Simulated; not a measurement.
# K2S2F6, r2SCAN: a self-consistent calculation at fixed positions

Program: an electronic-structure code (development build), plane waves with its own PAW datasets. The cell is a known structure type with other elements put in, at an estimated volume. It was generated, and needn't be a real material.

## Input

Lengths are in Å, energies in eV and positions fractional. Keys for the starting density, mixing and convergence are left out.

```yaml
crystal:
  lattice:
    - [-3.005395, 3.005395, 4.02716]
    - [3.005395, -3.005395, 4.02716]
    - [3.005395, 3.005395, -4.02716]
  atoms:
    - { symbol: K, position: [0.25, 0.25, 0.0] }
    - { symbol: K, position: [0.75, 0.75, 0.0] }
    - { symbol: S, position: [0.5, 0.0, 0.5] }
    - { symbol: S, position: [0.0, 0.5, 0.5] }
    - { symbol: F, position: [0.75, 0.25, 0.5] }
    - { symbol: F, position: [0.25, 0.75, 0.5] }
    - { symbol: F, position: [0.723, 0.223, 0.946] }
    - { symbol: F, position: [0.223, 0.277, 0.5] }
    - { symbol: F, position: [0.277, 0.777, 0.054] }
    - { symbol: F, position: [0.777, 0.723, 0.5] }
kpoints:
  mp_grid: { grid: [4, 4, 4], shift: [0.5, 0.5, 0.5] }
magnetization:
  spin_polarized: false
scf:
  occupations: { method: methfessel_paxton, width: 0.0104 }
  lower_state_search: "off"
hamiltonian:
  pseudopotentials: { kind: paw }
  xc: r2scan
basis:
  ecutwfc: 500
```

## Result

- Free energy: -9752.8427 eV per cell, -975.2843 eV per atom (its zero depends on the PAW datasets)
- Energy extrapolated to zero smearing: -9752.8428 eV per cell
- Valence electrons: 72
- k-points at the start of the run: 11
- Spin: not polarised

Electrons near each atom are the smooth valence density's integral over a sphere (radii in Å: K 1.40, S 1.32, F 0.96). The spheres may overlap, only waves up to 11 Å⁻¹ are summed, and the values aren't ionic charges.

| Atom | Electrons |
|---|---|
| K 1 | 7.80 |
| K 2 | 7.80 |
| S 3 | 5.36 |
| S 4 | 5.36 |
| F 5 | 6.68 |
| F 6 | 6.68 |
| F 7 | 6.70 |
| F 8 | 6.70 |
| F 9 | 6.70 |
| F 10 | 6.70 |

Long-wave Fourier components of the smooth valence density, as its integral over the cell times exp(-iG·r), in electrons:

| h k l | d, Å | Re | Im |
|---|---|---|---|
| 0 0 1 | 4.250 | -7.72 | 0.00 |
| 1 -1 0 | 4.250 | -7.72 | 0.00 |
| 1 1 -1 | 4.027 | 7.14 | 0.00 |
| 1 -1 1 | 3.005 | 5.07 | 0.00 |
| 1 -1 -1 | 3.005 | 5.07 | 0.00 |
| 0 2 -1 | 2.923 | -4.39 | 0.00 |
| 1 1 0 | 2.923 | -4.39 | 0.00 |
| 1 1 -2 | 2.923 | -4.39 | 0.00 |
| 2 0 -1 | 2.923 | -4.39 | 0.00 |
| 0 1 1 | 2.550 | 6.19 | 0.00 |
| 0 1 -2 | 2.550 | -6.19 | 0.00 |
| 1 0 1 | 2.550 | -6.19 | 0.00 |
| 1 0 -2 | 2.550 | 6.19 | 0.00 |
| 1 -2 0 | 2.550 | -6.19 | 0.00 |

This state isn't known to be the ground state.
